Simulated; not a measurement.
# P2TmCo2, PBE: a self-consistent calculation at fixed positions

Program: an electronic-structure code (development build), plane waves with its own PAW datasets. The cell is a known structure type with other elements put in, then strained and with its atoms displaced. It was generated, and needn't be a real material.

## Input

Lengths are in Å, energies in eV and positions fractional. Keys for the starting density, mixing and convergence are left out.

```yaml
crystal:
  lattice:
    - [0.070988, 3.824752, 0.030042]
    - [3.568885, 0.070988, -0.012092]
    - [1.838437, 1.901904, -5.732326]
  atoms:
    - { symbol: P, position: [0.367837, 0.371348, 0.298922] }
    - { symbol: P, position: [0.570655, 0.551867, 0.74541] }
    - { symbol: Tm, position: [0.931752, 0.022564, 0.013991] }
    - { symbol: Co, position: [0.728403, 0.252679, 0.497918] }
    - { symbol: Co, position: [0.273272, 0.670197, 0.546434] }
kpoints:
  mp_grid: { grid: [5, 5, 3], shift: [0.0, 0.5, 0.5] }
magnetization:
  spin_polarized: true
scf:
  occupations: { method: fermi_dirac }
hamiltonian:
  pseudopotentials: { kind: paw }
  xc: pbe
basis:
  ecutwfc: 420
```

## Result

- Free energy: -24677.8914 eV per cell, -4935.5783 eV per atom (its zero depends on the PAW datasets)
- Energy extrapolated to zero smearing: -24677.7364 eV per cell
- Valence electrons: 67
- k-points at the start of the run: 38
- Spin: collinear
- Total spin moment of the cell: about 1.1 μB

Electrons near each atom are the smooth valence density's integral over a sphere (radii in Å: P 1.39, Tm 1.40, Co 1.39). The spheres may overlap, only waves up to 11 Å⁻¹ are summed, and the values aren't ionic charges. The spin moments are the program's own, from other spheres that don't overlap.

| Atom | Electrons | Spin moment, μB |
|---|---|---|
| P 1 | 5.14 | 0.00 |
| P 2 | 5.56 | 0.00 |
| Tm 3 | 20.83 | 1.30 |
| Co 4 | 17.35 | -0.14 |
| Co 5 | 17.57 | -0.10 |

Long-wave Fourier components of the smooth valence density, as its integral over the cell times exp(-iG·r), in electrons:

| h k l | d, Å | Re | Im |
|---|---|---|---|
| 0 0 1 | 5.741 | -11.5 | 2.68 |
| 1 0 0 | 3.644 | 7.88 | 6.50 |
| 1 0 1 | 3.609 | 22.0 | 4.56 |
| 0 1 1 | 3.413 | 17.6 | -3.78 |
| 0 1 0 | 3.400 | 6.19 | -5.00 |
| 0 0 2 | 2.870 | 34.7 | -8.30 |
| 1 0 -1 | 2.726 | 14.6 | 8.00 |
| 1 0 2 | 2.683 | 6.85 | 6.40 |
| 1 1 1 | 2.659 | -7.02 | 1.28 |
| 0 1 2 | 2.619 | 17.2 | -4.64 |
| 0 1 -1 | 2.600 | 24.6 | 3.29 |
| 1 -1 0 | 2.559 | -6.24 | 12.8 |
| 1 1 0 | 2.418 | 35.2 | 9.35 |
| 1 1 2 | 2.408 | 34.0 | 0.37 |

This state isn't known to be the ground state. An open f shell has many self-consistent states, and a run often ends in a higher one.
